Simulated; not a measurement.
# Cl5, r2SCAN: a self-consistent calculation at fixed positions

Program: an electronic-structure code (development build), plane waves with its own PAW datasets. The system is an isolated atom, molecule or cluster in a periodic box.

## Input

Lengths are in Å, energies in eV and positions fractional. Keys for the starting density, mixing and convergence are left out.

```yaml
crystal:
  lattice:
    - [10.293453, 0.0, 0.0]
    - [0.0, 10.293453, 0.0]
    - [0.0, 0.0, 10.293453]
  atoms:
    - { symbol: Cl, position: [0.5, 0.5, 0.5] }
    - { symbol: Cl, position: [0.608062268, 0.608062268, 0.608062268] }
    - { symbol: Cl, position: [0.608062268, 0.391937732, 0.391937732] }
    - { symbol: Cl, position: [0.391937732, 0.608062268, 0.391937732] }
    - { symbol: Cl, position: [0.391937732, 0.391937732, 0.608062268] }
kpoints:
  mp_grid: { grid: [1, 1, 1], shift: [0.0, 0.0, 0.0] }
magnetization:
  spin_polarized: false
scf:
  occupations: { method: fermi_dirac }
  lower_state_search: "off"
hamiltonian:
  pseudopotentials: { kind: paw }
  xc: r2scan
basis:
  ecutwfc: 500
```

## Result

- Free energy: -5410.0492 eV per cell, -1082.0098 eV per atom (its zero depends on the PAW datasets)
- Energy extrapolated to zero smearing: -5409.9140 eV per cell
- Valence electrons: 35
- k-points at the start of the run: 1
- Spin: not polarised

Electrons near each atom are the smooth valence density's integral over a sphere (radii in Å: Cl 1.28). The spheres may overlap, only waves up to 11 Å⁻¹ are summed, and the values aren't ionic charges.

| Atom | Electrons |
|---|---|
| Cl 1 | 7.32 |
| Cl 2 | 6.41 |
| Cl 3 | 6.41 |
| Cl 4 | 6.41 |
| Cl 5 | 6.41 |

Long-wave Fourier components of the smooth valence density, as its integral over the cell times exp(-iG·r), in electrons:

| h k l | d, Å | Re | Im |
|---|---|---|---|
| 0 0 1 | 10.293 | -26.9 | 0.00 |
| 0 1 0 | 10.293 | -26.9 | 0.00 |
| 1 0 0 | 10.293 | -26.9 | 0.00 |
| 0 1 1 | 7.279 | 21.0 | 0.00 |
| 0 1 -1 | 7.279 | 21.0 | 0.00 |
| 1 0 1 | 7.279 | 21.0 | 0.00 |
| 1 0 -1 | 7.279 | 21.0 | 0.00 |
| 1 1 0 | 7.279 | 21.0 | 0.00 |
| 1 -1 0 | 7.279 | 21.0 | 0.00 |
| 1 1 1 | 5.943 | -16.6 | -5.76 |
| 1 1 -1 | 5.943 | -16.6 | 5.76 |
| 1 -1 1 | 5.943 | -16.6 | 5.76 |
| 1 -1 -1 | 5.943 | -16.6 | -5.76 |
| 0 0 2 | 5.147 | 9.88 | 0.00 |

This state isn't known to be the ground state.
